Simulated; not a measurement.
# Al3Y3Ge2Ni, a composed functional: a self-consistent calculation at fixed positions

Program: an electronic-structure code (development build), plane waves with its own PAW datasets. The cell is strained, with displaced atoms. It was generated, and needn't be a real material.

## Input

Lengths are in Å, energies in eV and positions fractional. Keys for the starting density, mixing and convergence are left out.

```yaml
crystal:
  lattice:
    - [7.057417, 0.004536, 0.149284]
    - [0.004536, 7.212286, -0.180609]
    - [0.089305, -0.108044, 4.306935]
  atoms:
    - { symbol: Al, position: [0.222335, 0.994743, 0.480372] }
    - { symbol: Al, position: [0.777282, 0.780806, 0.483719] }
    - { symbol: Al, position: [0.997097, 0.259079, 0.473534] }
    - { symbol: "Y", position: [0.6001, 0.989757, 0.023148] }
    - { symbol: "Y", position: [0.413261, 0.418395, 0.021665] }
    - { symbol: "Y", position: [0.028383, 0.567131, 0.961675] }
    - { symbol: Ge, position: [0.327545, 0.640153, 0.530354] }
    - { symbol: Ge, position: [0.676063, 0.320194, 0.462765] }
    - { symbol: Ni, position: [0.995936, 0.981657, 0.97183] }
kpoints:
  mp_grid: { grid: [3, 3, 4], shift: [0.5, 0.5, 0.0] }
magnetization:
  spin_polarized: false
scf:
  occupations: { method: fermi_dirac }
  lower_state_search: "off"
hamiltonian:
  pseudopotentials: { kind: paw }
  xc:
    exchange: { pbe: { weight: 1.0, kappa: 0.76, mu: 0.2414 } }
    correlation: { pbe: { weight: 1.0, beta: 0.0363 } }
basis:
  ecutwfc: 420
```

## Result

- Free energy: -27732.2968 eV per cell, -3081.3663 eV per atom (its zero depends on the PAW datasets)
- Energy extrapolated to zero smearing: -27732.1705 eV per cell
- Valence electrons: 88
- k-points at the start of the run: 19
- Spin: not polarised

Electrons near each atom are the smooth valence density's integral over a sphere (radii in Å: Al 1.40, Y 1.40, Ge 1.40, Ni 1.38). The spheres may overlap, only waves up to 11 Å⁻¹ are summed, and the values aren't ionic charges.

| Atom | Electrons |
|---|---|
| Al 1 | 1.97 |
| Al 2 | 1.89 |
| Al 3 | 2.15 |
| Y 4 | 8.87 |
| Y 5 | 9.00 |
| Y 6 | 8.92 |
| Ge 7 | 13.01 |
| Ge 8 | 13.00 |
| Ni 9 | 17.37 |

Long-wave Fourier components of the smooth valence density, as its integral over the cell times exp(-iG·r), in electrons:

| h k l | d, Å | Re | Im |
|---|---|---|---|
| 0 1 0 | 7.205 | -1.63 | 0.14 |
| 1 0 0 | 7.053 | 1.91 | -0.36 |
| 1 1 0 | 5.047 | 29.2 | 18.2 |
| 1 -1 0 | 5.033 | -0.05 | 3.79 |
| 0 0 1 | 4.300 | 10.3 | 1.38 |
| 0 1 -1 | 3.777 | 25.1 | 2.29 |
| 1 0 1 | 3.742 | 23.0 | 5.36 |
| 0 1 1 | 3.614 | 14.5 | 3.56 |
| 1 0 -1 | 3.605 | 14.3 | -5.91 |
| 0 2 0 | 3.603 | 18.4 | 3.17 |
| 2 0 0 | 3.526 | 12.0 | -1.55 |
| 1 -1 1 | 3.380 | 16.7 | 1.39 |
| 1 1 -1 | 3.281 | -11.3 | 10.9 |
| 1 1 1 | 3.265 | -12.3 | 13.3 |

This state isn't known to be the ground state.
